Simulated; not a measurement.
# F2Se2Li2, a composed functional: a self-consistent calculation at fixed positions

Program: an electronic-structure code (development build), plane waves with its own PAW datasets. The cell is a known structure type with other elements put in, then strained and with its atoms displaced. It was generated, and needn't be a real material.

## Input

Lengths are in Å, energies in eV and positions fractional. Keys for the starting density, mixing and convergence are left out.

```yaml
crystal:
  lattice:
    - [3.831112, 0.030182, -0.013504]
    - [0.030182, 3.752901, -0.039576]
    - [-0.022676, -0.066456, 6.509697]
  atoms:
    - { symbol: F, position: [0.015415, 0.966615, 0.023721] }
    - { symbol: F, position: [0.453618, 0.477547, 0.980485] }
    - { symbol: Se, position: [0.041672, 0.525585, 0.234188] }
    - { symbol: Se, position: [0.521027, 0.94203, 0.781977] }
    - { symbol: Li, position: [0.043761, 0.589918, 0.703859] }
    - { symbol: Li, position: [0.483184, 0.992441, 0.338166] }
kpoints:
  mp_grid: { grid: [5, 5, 3], shift: [0.5, 0.0, 0.0] }
magnetization:
  spin_polarized: false
scf:
  occupations: { method: fermi_dirac }
  lower_state_search: "off"
hamiltonian:
  pseudopotentials: { kind: paw }
  xc: { exchange: rpbe, correlation: vwn5 }
basis:
  ecutwfc: 420
```

## Result

- Free energy: -13080.2327 eV per cell, -2180.0388 eV per atom (its zero depends on the PAW datasets)
- Energy extrapolated to zero smearing: -13080.1540 eV per cell
- Valence electrons: 52
- k-points at the start of the run: 38
- Spin: not polarised

Electrons near each atom are the smooth valence density's integral over a sphere (radii in Å: F 0.96, Se 1.40, Li 1.40). The spheres may overlap, only waves up to 11 Å⁻¹ are summed, and the values aren't ionic charges.

| Atom | Electrons |
|---|---|
| F 1 | 6.66 |
| F 2 | 6.65 |
| Se 3 | 14.82 |
| Se 4 | 14.85 |
| Li 5 | 2.79 |
| Li 6 | 2.55 |

Long-wave Fourier components of the smooth valence density, as its integral over the cell times exp(-iG·r), in electrons:

| h k l | d, Å | Re | Im |
|---|---|---|---|
| 0 0 1 | 6.508 | 15.4 | -0.10 |
| 1 0 0 | 3.831 | -0.14 | -4.67 |
| 0 1 0 | 3.752 | -0.36 | 8.06 |
| 1 0 -1 | 3.311 | 3.53 | 18.5 |
| 1 0 1 | 3.292 | -4.45 | -22.0 |
| 0 1 -1 | 3.280 | 3.28 | -16.3 |
| 0 0 2 | 3.254 | -13.4 | 2.59 |
| 0 1 1 | 3.222 | -2.45 | 17.8 |
| 1 1 0 | 2.702 | -11.9 | 5.54 |
| 1 -1 0 | 2.659 | -12.0 | 4.32 |
| 1 1 -1 | 2.513 | 3.26 | 2.56 |
| 1 0 -2 | 2.488 | -0.12 | 10.2 |
| 0 1 -2 | 2.484 | 1.53 | -10.1 |
| 1 1 1 | 2.478 | 11.9 | 1.94 |

This state isn't known to be the ground state.
